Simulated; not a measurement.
# Tl2Au2P2Se6, a composed functional: a self-consistent calculation at fixed positions

Program: an electronic-structure code (development build), plane waves with its own PAW datasets. The cell is disordered. It was generated, and needn't be a real material.

## Input

Lengths are in Å, energies in eV and positions fractional. Keys for the starting density, mixing and convergence are left out.

```yaml
crystal:
  lattice:
    - [7.06536, -1.270472, -0.318543]
    - [0.201877, 6.55825, 1.288995]
    - [0.334869, -0.385912, 7.41116]
  atoms:
    - { symbol: Tl, position: [0.597903, 0.411615, 0.918306] }
    - { symbol: Tl, position: [0.68526, 0.354453, 0.373306] }
    - { symbol: Au, position: [0.012776, 0.768337, 0.35543] }
    - { symbol: Au, position: [0.63595, 0.915558, 0.172933] }
    - { symbol: P, position: [0.053232, 0.631894, 0.772625] }
    - { symbol: P, position: [0.194516, 0.209325, 0.336646] }
    - { symbol: Se, position: [0.676101, 0.800941, 0.607493] }
    - { symbol: Se, position: [0.019521, 0.065261, 0.689228] }
    - { symbol: Se, position: [0.400387, 0.985201, 0.811568] }
    - { symbol: Se, position: [0.97894, 0.248322, 0.021227] }
    - { symbol: Se, position: [0.333706, 0.540544, 0.523438] }
    - { symbol: Se, position: [0.280101, 0.605881, 0.099675] }
kpoints:
  mp_grid: { grid: [3, 3, 3], shift: [0.5, 0.0, 0.5] }
magnetization:
  spin_polarized: false
scf:
  occupations: { method: fermi_dirac }
  lower_state_search: "off"
hamiltonian:
  pseudopotentials: { kind: paw }
  xc:
    exchange: { pbe: { weight: 1.0, kappa: 0.556, mu: 0.1419 } }
    correlation: lyp
basis:
  ecutwfc: 420
```

## Result

- Free energy: -82617.1529 eV per cell, -6884.7627 eV per atom (its zero depends on the PAW datasets)
- Energy extrapolated to zero smearing: -82617.0394 eV per cell
- Valence electrons: 170
- k-points at the start of the run: 14
- Spin: not polarised

Electrons near each atom are the smooth valence density's integral over a sphere (radii in Å: Tl 1.40, Au 1.40, P 1.39, Se 1.40). The spheres may overlap, only waves up to 11 Å⁻¹ are summed, and the values aren't ionic charges.

| Atom | Electrons |
|---|---|
| Tl 1 | 11.18 |
| Tl 2 | 11.12 |
| Au 3 | 17.56 |
| Au 4 | 17.57 |
| P 5 | 3.80 |
| P 6 | 3.87 |
| Se 7 | 14.63 |
| Se 8 | 14.62 |
| Se 9 | 14.63 |
| Se 10 | 14.67 |
| Se 11 | 14.68 |
| Se 12 | 14.66 |

Long-wave Fourier components of the smooth valence density, as its integral over the cell times exp(-iG·r), in electrons:

| h k l | d, Å | Re | Im |
|---|---|---|---|
| 0 0 1 | 7.349 | -1.61 | -2.89 |
| 1 0 0 | 7.098 | -2.12 | 0.81 |
| 0 1 0 | 6.538 | 5.91 | 17.4 |
| 0 1 1 | 5.282 | 12.6 | -5.93 |
| 1 -1 0 | 5.231 | 3.82 | 26.1 |
| 1 0 1 | 5.189 | 1.74 | -8.04 |
| 1 0 -1 | 5.027 | -12.5 | 2.28 |
| 0 1 -1 | 4.565 | -6.52 | -34.8 |
| 1 1 0 | 4.475 | 12.9 | 5.52 |
| 1 -1 -1 | 4.463 | -28.3 | -0.53 |
| 1 -1 1 | 4.085 | -17.8 | 25.2 |
| 1 1 1 | 4.044 | 24.3 | -20.4 |
| 0 0 2 | 3.675 | 2.05 | -9.73 |
| 1 1 -1 | 3.634 | -28.0 | -15.2 |

This state isn't known to be the ground state.
